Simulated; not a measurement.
# P2Ni2Y, PBE: a self-consistent calculation at fixed positions

Program: an electronic-structure code (development build), plane waves with its own PAW datasets. The cell is strained, with displaced atoms. It was generated, and needn't be a real material.

## Input

Lengths are in Å, energies in eV and positions fractional. Keys for the starting density, mixing and convergence are left out.

```yaml
crystal:
  lattice:
    - [0.00147, 3.914314, -0.006841]
    - [3.903554, 0.00147, 0.000817]
    - [1.951525, 1.966163, -4.732161]
  atoms:
    - { symbol: P, position: [0.375758, 0.373424, 0.265032] }
    - { symbol: P, position: [0.656705, 0.602963, 0.70746] }
    - { symbol: Ni, position: [0.757678, 0.281443, 0.486524] }
    - { symbol: Ni, position: [0.20282, 0.738415, 0.501928] }
    - { symbol: "Y", position: [0.936852, 0.961864, 0.060864] }
kpoints:
  mp_grid: { grid: [5, 5, 4], shift: [0.5, 0.0, 0.5] }
magnetization:
  spin_polarized: false
scf:
  occupations: { method: fermi_dirac }
  lower_state_search: "off"
hamiltonian:
  pseudopotentials: { kind: paw }
  xc: pbe
basis:
  ecutwfc: 420
```

## Result

- Free energy: -17043.2778 eV per cell, -3408.6556 eV per atom (its zero depends on the PAW datasets)
- Energy extrapolated to zero smearing: -17043.2470 eV per cell
- Valence electrons: 57
- k-points at the start of the run: 50
- Spin: not polarised

Electrons near each atom are the smooth valence density's integral over a sphere (radii in Å: P 1.39, Ni 1.38, Y 1.40). The spheres may overlap, only waves up to 11 Å⁻¹ are summed, and the values aren't ionic charges.

| Atom | Electrons |
|---|---|
| P 1 | 5.07 |
| P 2 | 5.45 |
| Ni 3 | 18.52 |
| Ni 4 | 18.47 |
| Y 5 | 8.97 |

Long-wave Fourier components of the smooth valence density, as its integral over the cell times exp(-iG·r), in electrons:

| h k l | d, Å | Re | Im |
|---|---|---|---|
| 0 0 1 | 4.729 | -25.8 | -4.21 |
| 1 0 1 | 3.621 | -0.45 | -0.44 |
| 1 0 0 | 3.612 | 7.78 | 3.45 |
| 0 1 0 | 3.609 | -1.53 | 1.51 |
| 0 1 1 | 3.608 | 6.37 | -1.40 |
| 1 1 1 | 2.765 | -17.8 | -1.13 |
| 1 -1 0 | 2.763 | -18.2 | -4.70 |
| 1 0 2 | 2.460 | 7.36 | -0.95 |
| 0 1 -1 | 2.453 | 9.29 | 1.86 |
| 0 1 2 | 2.452 | 4.34 | -1.55 |
| 1 0 -1 | 2.451 | -0.79 | 1.99 |
| 1 1 2 | 2.389 | 26.4 | 2.55 |
| 1 -1 1 | 2.389 | 27.0 | 4.49 |
| 1 1 0 | 2.385 | 25.7 | 3.68 |

This state isn't known to be the ground state.
